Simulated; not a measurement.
# V2O6Y2, r2SCAN: a self-consistent calculation at fixed positions

Program: an electronic-structure code (development build), plane waves with its own PAW datasets. The cell is a known structure type with other elements put in, at an estimated volume. It was generated, and needn't be a real material.

## Input

Lengths are in Å, energies in eV and positions fractional. Keys for the starting density, mixing and convergence are left out.

```yaml
crystal:
  lattice:
    - [3.96604378, 0.0, 0.0]
    - [0.0, 3.96604378, 0.0]
    - [0.0, 0.0, 7.93208756]
  atoms:
    - { symbol: V, position: [0.0, 0.0, 0.0], spin: -3.27 }
    - { symbol: V, position: [0.0, 0.0, 0.5], spin: 3.27 }
    - { symbol: O, position: [0.5, 0.0, 0.0] }
    - { symbol: O, position: [0.5, 0.0, 0.5] }
    - { symbol: O, position: [0.0, 0.5, 0.0] }
    - { symbol: O, position: [0.0, 0.5, 0.5] }
    - { symbol: O, position: [0.0, 0.0, 0.25] }
    - { symbol: O, position: [0.0, 0.0, 0.75] }
    - { symbol: "Y", position: [0.5, 0.5, 0.25] }
    - { symbol: "Y", position: [0.5, 0.5, 0.75] }
kpoints:
  mp_grid: { grid: [5, 5, 3], shift: [0.0, 0.0, 0.0] }
magnetization:
  spin_polarized: true
scf:
  occupations: { method: fermi_dirac }
  lower_state_search: "off"
hamiltonian:
  pseudopotentials: { kind: paw }
  xc: r2scan
basis:
  ecutwfc: 500
```

## Result

- Free energy: -16978.8729 eV per cell, -1697.8873 eV per atom (its zero depends on the PAW datasets)
- Valence electrons: 84
- Spin: collinear
- Total spin moment of the cell: about 0.0 μB

Electrons near each atom are the smooth valence density's integral over a sphere (radii in Å: V 1.40, O 0.95, Y 1.40). The spheres may overlap, only waves up to 11 Å⁻¹ are summed, and the values aren't ionic charges. The spin moments are the program's own, from other spheres that don't overlap.

| Atom | Electrons | Spin moment, μB |
|---|---|---|
| V 1 | 13.04 | -1.42 |
| V 2 | 13.04 | 1.42 |
| O 3 | 5.72 | 0.02 |
| O 4 | 5.72 | -0.02 |
| O 5 | 5.72 | 0.02 |
| O 6 | 5.72 | -0.02 |
| O 7 | 5.72 | 0.00 |
| O 8 | 5.72 | 0.00 |
| Y 9 | 8.47 | 0.00 |
| Y 10 | 8.47 | 0.00 |

Long-wave Fourier components of the smooth valence density, as the integral over the cell of the density times exp(-iG·r), in electrons:

| h k l | d, Å | Re | Im |
|---|---|---|---|
| 0 0 2 | 3.966 | 16.5 | 0.00 |
| 0 1 0 | 3.966 | 16.6 | 0.00 |
| 1 0 0 | 3.966 | 16.6 | 0.00 |
| 0 1 2 | 2.804 | 16.6 | 0.00 |
| 0 1 -2 | 2.804 | 16.6 | 0.00 |
| 1 0 2 | 2.804 | 16.6 | 0.00 |
| 1 0 -2 | 2.804 | 16.6 | 0.00 |
| 1 1 0 | 2.804 | 16.6 | 0.00 |
| 1 -1 0 | 2.804 | 16.6 | 0.00 |
| 1 1 2 | 2.290 | -15.6 | 0.00 |
| 1 1 -2 | 2.290 | -15.6 | 0.00 |
| 1 -1 2 | 2.290 | -15.6 | 0.00 |
| 1 -1 -2 | 2.290 | -15.6 | 0.00 |
| 0 0 4 | 1.983 | 34.7 | 0.00 |

This state isn't known to be the ground state.
